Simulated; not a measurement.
# CuCdN3O6, r2SCAN with spin-orbit coupling: a self-consistent calculation at fixed positions

Program: an electronic-structure code (development build), plane waves with its own PAW datasets. The cell is a known structure type with other elements put in, then strained and with its atoms displaced. It was generated, and needn't be a real material.

## Input

Lengths are in Å, energies in eV and positions fractional. Keys for the starting density, mixing and convergence are left out.

```yaml
crystal:
  lattice:
    - [5.040447, 0.106325, -0.099047]
    - [0.106325, 5.134089, -0.031785]
    - [-0.099047, -0.031785, 5.092782]
  atoms:
    - { symbol: Cu, position: [0.9993, 0.011501, 0.028095] }
    - { symbol: Cd, position: [0.513378, 0.51717, 0.472357] }
    - { symbol: "N", position: [0.000902, 0.514072, 0.492055] }
    - { symbol: "N", position: [0.448848, 0.998559, 0.494232] }
    - { symbol: "N", position: [0.50566, 0.497006, 0.011849] }
    - { symbol: O, position: [0.010392, 0.234197, 0.473787] }
    - { symbol: O, position: [0.014845, 0.768157, 0.486325] }
    - { symbol: O, position: [0.501717, 0.003613, 0.232162] }
    - { symbol: O, position: [0.482279, 0.002739, 0.728651] }
    - { symbol: O, position: [0.242642, 0.508131, 0.00296] }
    - { symbol: O, position: [0.740639, 0.501266, 0.013683] }
kpoints:
  mp_grid: { grid: [4, 4, 4], shift: [0.0, 0.0, 0.5] }
magnetization:
  noncollinear: true
  spin_orbit: true
scf:
  occupations: { method: fermi_dirac }
hamiltonian:
  pseudopotentials: { kind: paw_fr }
  xc: r2scan
basis:
  ecutwfc: 500
```

## Result

- Free energy: -19428.1762 eV per cell, -1766.1978 eV per atom (its zero depends on the PAW datasets)
- Energy extrapolated to zero smearing: -19428.0283 eV per cell
- Valence electrons: 90
- k-points at the start of the run: 32
- Spin: spinor wavefunctions, with every site's spin moment under 0.01 μB

Electrons near each atom are the smooth valence density's integral over a sphere (radii in Å: Cu 1.40, Cd 1.40, N 1.02, O 0.95). The spheres may overlap, only waves up to 11 Å⁻¹ are summed, and the values aren't ionic charges.

| Atom | Electrons |
|---|---|
| Cu 1 | 17.81 |
| Cd 2 | 18.68 |
| N 3 | 5.33 |
| N 4 | 5.83 |
| N 5 | 6.00 |
| O 6 | 5.55 |
| O 7 | 5.75 |
| O 8 | 5.66 |
| O 9 | 5.98 |
| O 10 | 5.71 |
| O 11 | 6.01 |

Long-wave Fourier components of the smooth valence density, as its integral over the cell times exp(-iG·r), in electrons:

| h k l | d, Å | Re | Im |
|---|---|---|---|
| 0 1 0 | 5.130 | -2.90 | 0.99 |
| 0 0 1 | 5.090 | -4.32 | -8.57 |
| 1 0 0 | 5.034 | -3.71 | -1.12 |
| 1 1 0 | 3.670 | 18.9 | -5.28 |
| 1 0 -1 | 3.651 | 15.9 | 1.93 |
| 0 1 -1 | 3.634 | 16.2 | -3.29 |
| 0 1 1 | 3.593 | 15.6 | -2.49 |
| 1 -1 0 | 3.521 | 18.1 | -0.80 |
| 1 0 1 | 3.512 | 17.7 | -0.08 |
| 1 1 -1 | 3.029 | 10.4 | 7.59 |
| 1 1 1 | 2.927 | 8.73 | -2.37 |
| 1 -1 -1 | 2.922 | 8.44 | 6.99 |
| 1 -1 1 | 2.870 | 9.77 | -2.86 |
| 0 2 0 | 2.565 | 40.9 | -5.41 |

A later search on this cell and these settings reached a state 86 meV per atom lower, so the state above isn't the ground state.
